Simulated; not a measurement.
# W4, r2SCAN with spin-orbit coupling: a self-consistent calculation at fixed positions

Program: an electronic-structure code (development build), plane waves with its own PAW datasets. The cell is strained, with displaced atoms. It was generated, and needn't be a real material.

## Input

Lengths are in Å, energies in eV and positions fractional. Keys for the starting density, mixing and convergence are left out.

```yaml
crystal:
  lattice:
    - [-1.623576, 4.772817, 1.565256]
    - [1.591538, 1.560788, 4.754184]
    - [1.565594, 1.577024, -1.581492]
  atoms:
    - { symbol: W, position: [0.998027, 0.008401, 0.015695], spin: 1, spin_axis: [0.57401, 0.5782, -0.57983] }
    - { symbol: W, position: [0.503104, 0.487674, 0.002136], spin: 1, spin_axis: [0.57401, 0.5782, -0.57983] }
    - { symbol: W, position: [0.519281, 0.005667, 0.524106], spin: 1, spin_axis: [0.57401, 0.5782, -0.57983] }
    - { symbol: W, position: [0.007629, 0.513239, 0.487022], spin: 1, spin_axis: [0.57401, 0.5782, -0.57983] }
kpoints:
  mp_grid: { grid: [4, 4, 7], shift: [0.5, 0.0, 0.0] }
magnetization:
  noncollinear: true
  spin_orbit: true
scf:
  occupations: { method: methfessel_paxton, width: 0.1072 }
hamiltonian:
  pseudopotentials: { kind: paw_fr }
  xc: r2scan
basis:
  ecutwfc: 500
```

## Result

- Free energy: -41492.0667 eV per cell, -10373.0167 eV per atom (its zero depends on the PAW datasets)
- Energy extrapolated to zero smearing: -41492.0662 eV per cell
- Valence electrons: 56
- k-points at the start of the run: 112
- Spin: spinor wavefunctions, with every site's spin moment under 0.01 μB

Electrons near each atom are the smooth valence density's integral over a sphere (radii in Å: W 1.40). The spheres may overlap, only waves up to 11 Å⁻¹ are summed, and the values aren't ionic charges.

| Atom | Electrons |
|---|---|
| W 1 | 12.67 |
| W 2 | 12.69 |
| W 3 | 12.70 |
| W 4 | 12.67 |

Long-wave Fourier components of the smooth valence density, as its integral over the cell times exp(-iG·r), in electrons:

| h k l | d, Å | Re | Im |
|---|---|---|---|
| 1 0 0 | 4.530 | 0.07 | 1.10 |
| 0 1 0 | 4.502 | 0.05 | -0.86 |
| 1 1 0 | 4.473 | 0.19 | 3.16 |
| 1 -1 0 | 2.615 | -0.01 | 0.12 |
| 2 1 0 | 2.599 | -0.14 | -1.03 |
| 1 2 0 | 2.583 | 0.00 | -1.54 |
| 0 1 -1 | 2.578 | -0.03 | -2.00 |
| 1 0 1 | 2.576 | -0.24 | -2.18 |
| 0 0 1 | 2.570 | 0.06 | -0.26 |
| 2 0 0 | 2.265 | 19.4 | -1.71 |
| 0 2 0 | 2.251 | 19.2 | -0.91 |
| 1 -1 1 | 2.248 | 19.1 | -1.27 |
| 2 2 0 | 2.237 | 18.6 | -2.54 |
| 1 1 -1 | 2.233 | 18.9 | -0.41 |

This state isn't known to be the ground state.
